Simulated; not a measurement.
# Co4I8, PBE: a self-consistent calculation at fixed positions

Program: an electronic-structure code (development build), plane waves with its own PAW datasets. The cell is strained, with displaced atoms. It was generated, and needn't be a real material.

## Input

Lengths are in Å, energies in eV and positions fractional. Keys for the starting density, mixing and convergence are left out.

```yaml
crystal:
  lattice:
    - [5.851237, 3.504621, -0.190581]
    - [-3.91636, 7.036151, 0.198122]
    - [1.703331, 3.563026, 6.565787]
  atoms:
    - { symbol: Co, position: [0.993935, 0.988925, 0.000975] }
    - { symbol: Co, position: [0.025765, 0.482099, 0.978408] }
    - { symbol: Co, position: [0.52338, 0.770369, 0.98413] }
    - { symbol: Co, position: [0.561419, 0.311676, 0.944882] }
    - { symbol: I, position: [0.029369, 0.188743, 0.267303] }
    - { symbol: I, position: [0.01086, 0.670666, 0.240227] }
    - { symbol: I, position: [0.510034, 0.897828, 0.274266] }
    - { symbol: I, position: [0.541906, 0.450291, 0.238] }
    - { symbol: I, position: [0.49563, 0.563419, 0.741536] }
    - { symbol: I, position: [0.429202, 0.01124, 0.783032] }
    - { symbol: I, position: [0.999685, 0.320168, 0.7217] }
    - { symbol: I, position: [0.957225, 0.798178, 0.753001] }
kpoints:
  mp_grid: { grid: [3, 3, 3], shift: [0.5, 0.5, 0.0] }
magnetization:
  spin_polarized: false
scf:
  occupations: { method: fermi_dirac }
  lower_state_search: "off"
hamiltonian:
  pseudopotentials: { kind: paw }
  xc: pbe
basis:
  ecutwfc: 420
```

## Result

- Free energy: -80604.2803 eV per cell, -6717.0234 eV per atom (its zero depends on the PAW datasets)
- Energy extrapolated to zero smearing: -80603.9492 eV per cell
- Valence electrons: 204
- k-points at the start of the run: 14
- Spin: not polarised

Electrons near each atom are the smooth valence density's integral over a sphere (radii in Å: Co 1.39, I 1.40). The spheres may overlap, only waves up to 11 Å⁻¹ are summed, and the values aren't ionic charges.

| Atom | Electrons |
|---|---|
| Co 1 | 16.12 |
| Co 2 | 16.18 |
| Co 3 | 16.52 |
| Co 4 | 16.35 |
| I 5 | 15.02 |
| I 6 | 15.03 |
| I 7 | 15.03 |
| I 8 | 15.05 |
| I 9 | 15.12 |
| I 10 | 15.14 |
| I 11 | 15.02 |
| I 12 | 15.03 |

Long-wave Fourier components of the smooth valence density, as the integral over the cell of the density times exp(-iG·r), in electrons:

| h k l | d, Å | Re | Im |
|---|---|---|---|
| 0 1 0 | 7.584 | -8.64 | 9.79 |
| 0 0 1 | 6.597 | 60.1 | 8.55 |
| 1 0 0 | 6.197 | 2.26 | 4.50 |
| 0 1 1 | 6.092 | -0.81 | 2.71 |
| 1 0 1 | 5.915 | -0.08 | 1.19 |
| 1 1 1 | 5.172 | 4.12 | -0.11 |
| 1 -1 0 | 5.090 | 4.07 | 4.79 |
| 1 1 0 | 4.552 | 0.28 | -17.3 |
| 0 1 -1 | 4.312 | -3.75 | 4.72 |
| 1 -1 1 | 4.282 | 4.75 | -4.01 |
| 0 2 1 | 3.902 | -1.43 | 17.3 |
| 1 -1 -1 | 3.818 | -3.94 | -2.18 |
| 1 0 -1 | 3.795 | -2.72 | 7.98 |
| 0 2 0 | 3.792 | 4.72 | 24.2 |

This state isn't known to be the ground state. Spin polarisation was switched off, and a magnetic state may lie much lower.
